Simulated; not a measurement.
# Ag2O2S2La2, r2SCAN: a self-consistent calculation at fixed positions

Program: an electronic-structure code (development build), plane waves with its own PAW datasets. The cell is strained, with displaced atoms. It was generated, and needn't be a real material.

## Input

Lengths are in Å, energies in eV and positions fractional. Keys for the starting density, mixing and convergence are left out.

```yaml
crystal:
  lattice:
    - [4.133592, -0.043723, 0.043248]
    - [-0.043723, 4.15967, -0.050348]
    - [0.096524, -0.112369, 9.154079]
  atoms:
    - { symbol: Ag, position: [0.742604, 0.254531, 0.497226] }
    - { symbol: Ag, position: [0.240516, 0.738201, 0.503268] }
    - { symbol: O, position: [0.756448, 0.249495, 0.000222] }
    - { symbol: O, position: [0.247166, 0.748966, 0.003741] }
    - { symbol: S, position: [0.244187, 0.26127, 0.688823] }
    - { symbol: S, position: [0.750881, 0.757439, 0.307454] }
    - { symbol: La, position: [0.24502, 0.252156, 0.137984] }
    - { symbol: La, position: [0.760652, 0.748071, 0.86651] }
kpoints:
  mp_grid: { grid: [4, 4, 2], shift: [0.5, 0.0, 0.0] }
magnetization:
  spin_polarized: false
scf:
  occupations: { method: methfessel_paxton, width: 0.0503 }
  lower_state_search: "off"
hamiltonian:
  pseudopotentials: { kind: paw }
  xc: r2scan
basis:
  ecutwfc: 500
```

## Result

- Free energy: -30698.5108 eV per cell, -3837.3138 eV per atom (its zero depends on the PAW datasets)
- Energy extrapolated to zero smearing: -30698.5108 eV per cell
- Valence electrons: 84
- k-points at the start of the run: 16
- Spin: not polarised

Electrons near each atom are the smooth valence density's integral over a sphere (radii in Å: Ag 1.40, O 0.95, S 1.32, La 1.40). The spheres may overlap, only waves up to 11 Å⁻¹ are summed, and the values aren't ionic charges.

| Atom | Electrons |
|---|---|
| Ag 1 | 18.03 |
| Ag 2 | 18.03 |
| O 3 | 5.72 |
| O 4 | 5.72 |
| S 5 | 5.30 |
| S 6 | 5.30 |
| La 7 | 8.16 |
| La 8 | 8.16 |

Long-wave Fourier components of the smooth valence density, as its integral over the cell times exp(-iG·r), in electrons:

| h k l | d, Å | Re | Im |
|---|---|---|---|
| 0 0 1 | 9.151 | -15.7 | -0.32 |
| 0 0 2 | 4.575 | 34.3 | -0.47 |
| 0 1 0 | 4.158 | -1.85 | -0.03 |
| 1 0 0 | 4.132 | 1.29 | 0.00 |
| 0 1 -1 | 3.820 | 3.37 | 0.65 |
| 1 0 1 | 3.796 | -0.63 | 0.45 |
| 0 1 1 | 3.752 | -0.48 | -0.19 |
| 1 0 -1 | 3.737 | 1.42 | -0.10 |
| 0 1 -2 | 3.115 | 9.80 | -0.14 |
| 1 0 2 | 3.099 | -13.1 | 0.20 |
| 0 0 3 | 3.050 | -18.4 | 0.24 |
| 0 1 2 | 3.041 | -11.9 | 0.34 |
| 1 0 -2 | 3.036 | 13.2 | 0.13 |
| 1 -1 0 | 2.962 | -21.2 | -0.36 |

This state isn't known to be the ground state.
